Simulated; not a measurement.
# Be8Fe4, r2SCAN: a self-consistent calculation at fixed positions

Program: an electronic-structure code (development build), plane waves with its own PAW datasets. The cell is strained, with displaced atoms. It was generated, and needn't be a real material.

## Input

Lengths are in Å, energies in eV and positions fractional. Keys for the starting density, mixing and convergence are left out.

```yaml
crystal:
  lattice:
    - [4.29621, 0.057515, -0.005035]
    - [-2.098296, 3.66422, 0.004687]
    - [-0.008192, 0.004076, 6.886799]
  atoms:
    - { symbol: Be, position: [0.826298, 0.644291, 0.241101] }
    - { symbol: Be, position: [0.175286, 0.840778, 0.75422] }
    - { symbol: Be, position: [0.335809, 0.172679, 0.241231] }
    - { symbol: Be, position: [0.181966, 0.35695, 0.754025] }
    - { symbol: Be, position: [0.833692, 0.17007, 0.246684] }
    - { symbol: Be, position: [0.670955, 0.815764, 0.76117] }
    - { symbol: Be, position: [0.995631, 0.00476, 0.994006] }
    - { symbol: Be, position: [0.99902, 0.987833, 0.496996] }
    - { symbol: Fe, position: [0.327069, 0.683517, 0.066236] }
    - { symbol: Fe, position: [0.664989, 0.3168, 0.562435] }
    - { symbol: Fe, position: [0.326843, 0.661443, 0.438602] }
    - { symbol: Fe, position: [0.665641, 0.342864, 0.933493] }
kpoints:
  mp_grid: { grid: [5, 5, 3], shift: [0.5, 0.0, 0.5] }
magnetization:
  spin_polarized: false
scf:
  occupations: { method: methfessel_paxton, width: 0.1227 }
  lower_state_search: "off"
hamiltonian:
  pseudopotentials: { kind: paw }
  xc: r2scan
basis:
  ecutwfc: 500
```

## Result

- Free energy: -18689.1821 eV per cell, -1557.4318 eV per atom (its zero depends on the PAW datasets)
- Energy extrapolated to zero smearing: -18689.1845 eV per cell
- Valence electrons: 80
- k-points at the start of the run: 38
- Spin: not polarised

Electrons near each atom are the smooth valence density's integral over a sphere (radii in Å: Be 1.31, Fe 1.40). The spheres may overlap, only waves up to 11 Å⁻¹ are summed, and the values aren't ionic charges.

| Atom | Electrons |
|---|---|
| Be 1 | 2.47 |
| Be 2 | 2.50 |
| Be 3 | 2.46 |
| Be 4 | 2.46 |
| Be 5 | 2.47 |
| Be 6 | 2.50 |
| Be 7 | 2.50 |
| Be 8 | 2.35 |
| Fe 9 | 15.92 |
| Fe 10 | 15.84 |
| Fe 11 | 15.85 |
| Fe 12 | 15.94 |

Long-wave Fourier components of the smooth valence density, as its integral over the cell times exp(-iG·r), in electrons:

| h k l | d, Å | Re | Im |
|---|---|---|---|
| 0 0 1 | 6.887 | 0.10 | 0.15 |
| 1 0 0 | 3.757 | -22.1 | -0.60 |
| 0 1 0 | 3.692 | -21.5 | 0.25 |
| 1 -1 0 | 3.670 | -24.4 | -0.96 |
| 0 0 2 | 3.443 | 30.7 | 0.01 |
| 1 0 -1 | 3.300 | 15.3 | 0.58 |
| 1 0 1 | 3.296 | -14.9 | -0.38 |
| 0 1 1 | 3.256 | 14.9 | 1.33 |
| 0 1 -1 | 3.252 | -15.1 | 1.72 |
| 1 -1 -1 | 3.242 | -14.0 | -2.33 |
| 1 -1 1 | 3.235 | 14.9 | -1.06 |
| 1 0 -2 | 2.540 | -12.7 | -0.51 |
| 1 0 2 | 2.537 | -14.1 | -0.32 |
| 0 1 2 | 2.520 | -12.4 | -1.67 |

This state isn't known to be the ground state.
